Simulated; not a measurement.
# Ge2Ru2Gd, LDA: a self-consistent calculation at fixed positions

Program: an electronic-structure code (development build), plane waves with its own PAW datasets. The cell is a known structure type with other elements put in, then strained and with its atoms displaced. It was generated, and needn't be a real material.

## Input

Lengths are in Å, energies in eV and positions fractional. Keys for the starting density, mixing and convergence are left out.

```yaml
crystal:
  lattice:
    - [-0.023419, 4.263185, 0.054018]
    - [4.268141, -0.023419, 0.113298]
    - [1.990772, 2.057145, -4.905911]
  atoms:
    - { symbol: Ge, position: [0.235345, 0.319084, 0.32365] }
    - { symbol: Ge, position: [0.604247, 0.61293, 0.727721] }
    - { symbol: Ru, position: [0.662534, 0.250397, 0.545357] }
    - { symbol: Ru, position: [0.246576, 0.740651, 0.456008] }
    - { symbol: Gd, position: [0.061292, 0.985989, 0.997814] }
kpoints:
  mp_grid: { grid: [5, 5, 4], shift: [0.0, 0.0, 0.0] }
magnetization:
  spin_polarized: false
scf:
  occupations: { method: fermi_dirac, width: 0.0834 }
  lower_state_search: "off"
hamiltonian:
  pseudopotentials: { kind: paw }
  xc: lda
basis:
  ecutwfc: 420
```

## Result

- Free energy: -29069.0702 eV per cell, -5813.8140 eV per atom (its zero depends on the PAW datasets)
- Energy extrapolated to zero smearing: -29068.7161 eV per cell
- Valence electrons: 78
- k-points at the start of the run: 51
- Spin: not polarised

Electrons near each atom are the smooth valence density's integral over a sphere (radii in Å: Ge 1.40, Ru 1.40, Gd 1.40). The spheres may overlap, only waves up to 11 Å⁻¹ are summed, and the values aren't ionic charges.

| Atom | Electrons |
|---|---|
| Ge 1 | 13.87 |
| Ge 2 | 13.68 |
| Ru 3 | 15.68 |
| Ru 4 | 15.55 |
| Gd 5 | 15.93 |

Long-wave Fourier components of the smooth valence density, as its integral over the cell times exp(-iG·r), in electrons:

| h k l | d, Å | Re | Im |
|---|---|---|---|
| 0 0 1 | 4.983 | -18.1 | 1.43 |
| 0 1 0 | 3.997 | -0.98 | -1.73 |
| 1 0 0 | 3.956 | -1.90 | -10.9 |
| 1 0 1 | 3.883 | -4.28 | -10.4 |
| 0 1 1 | 3.847 | 7.06 | 0.80 |
| 1 -1 0 | 3.032 | 9.48 | -4.24 |
| 1 1 1 | 2.996 | 7.72 | 1.16 |
| 0 1 -1 | 2.691 | 21.1 | 6.81 |
| 1 0 -1 | 2.653 | 31.2 | 9.94 |
| 1 1 0 | 2.633 | 18.0 | -3.41 |
| 1 -1 1 | 2.613 | 23.4 | -0.05 |
| 1 0 2 | 2.588 | 28.0 | 0.86 |
| 1 -1 -1 | 2.568 | 13.2 | -4.58 |
| 0 1 2 | 2.555 | 16.4 | -0.92 |

This state isn't known to be the ground state.
